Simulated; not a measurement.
# Sr2CuO2Cl2, PBE: a self-consistent calculation at fixed positions

Program: an electronic-structure code (development build), plane waves with its own PAW datasets. The cell is strained, with displaced atoms. It was generated, and needn't be a real material.

## Input

Lengths are in Å, energies in eV and positions fractional. Keys for the starting density, mixing and convergence are left out.

```yaml
crystal:
  lattice:
    - [0.021495, 4.016279, 0.005986]
    - [4.001616, 0.021495, 0.014416]
    - [1.983235, 2.007128, -7.879498]
  atoms:
    - { symbol: Sr, position: [0.441255, 0.403941, 0.225464] }
    - { symbol: Sr, position: [0.605231, 0.589825, 0.788727] }
    - { symbol: Cu, position: [0.951018, 0.007678, 0.000856] }
    - { symbol: O, position: [0.446091, 0.974033, 0.997481] }
    - { symbol: O, position: [0.04539, 0.46856, 0.990993] }
    - { symbol: Cl, position: [0.168906, 0.138393, 0.635359] }
    - { symbol: Cl, position: [0.818872, 0.811821, 0.36905] }
kpoints:
  mp_grid: { grid: [5, 5, 3], shift: [0.5, 0.5, 0.0] }
magnetization:
  spin_polarized: false
scf:
  occupations: { method: fermi_dirac }
  lower_state_search: "off"
hamiltonian:
  pseudopotentials: { kind: paw }
  xc: pbe
basis:
  ecutwfc: 420
```

## Result

- Free energy: -17016.3671 eV per cell, -2430.9096 eV per atom (its zero depends on the PAW datasets)
- Energy extrapolated to zero smearing: -17016.3382 eV per cell
- Valence electrons: 65
- k-points at the start of the run: 38
- Spin: not polarised

Electrons near each atom are the smooth valence density's integral over a sphere (radii in Å: Sr 1.40, Cu 1.40, O 0.95, Cl 1.28). The spheres may overlap, only waves up to 11 Å⁻¹ are summed, and the values aren't ionic charges.

| Atom | Electrons |
|---|---|
| Sr 1 | 8.05 |
| Sr 2 | 8.07 |
| Cu 3 | 18.90 |
| O 4 | 5.63 |
| O 5 | 5.63 |
| Cl 6 | 6.26 |
| Cl 7 | 6.26 |

Long-wave Fourier components of the smooth valence density, as the integral over the cell of the density times exp(-iG·r), in electrons:

| h k l | d, Å | Re | Im |
|---|---|---|---|
| 0 0 1 | 7.889 | 24.6 | 0.33 |
| 0 0 2 | 3.945 | 14.2 | 1.58 |
| 1 0 0 | 3.895 | 9.17 | 3.38 |
| 1 0 1 | 3.889 | 11.0 | 3.38 |
| 0 1 0 | 3.885 | 10.7 | -0.36 |
| 0 1 1 | 3.872 | 10.2 | -0.64 |
| 1 0 -1 | 3.196 | 9.68 | 0.83 |
| 0 1 -1 | 3.196 | 11.0 | -1.63 |
| 1 0 2 | 3.188 | 13.1 | 0.31 |
| 0 1 2 | 3.174 | 13.5 | -2.73 |
| 1 1 1 | 2.850 | 20.2 | 1.29 |
| 1 -1 0 | 2.820 | 19.9 | 4.03 |
| 1 1 0 | 2.687 | 6.03 | 0.83 |
| 1 1 2 | 2.674 | 0.39 | 0.51 |

This state isn't known to be the ground state.
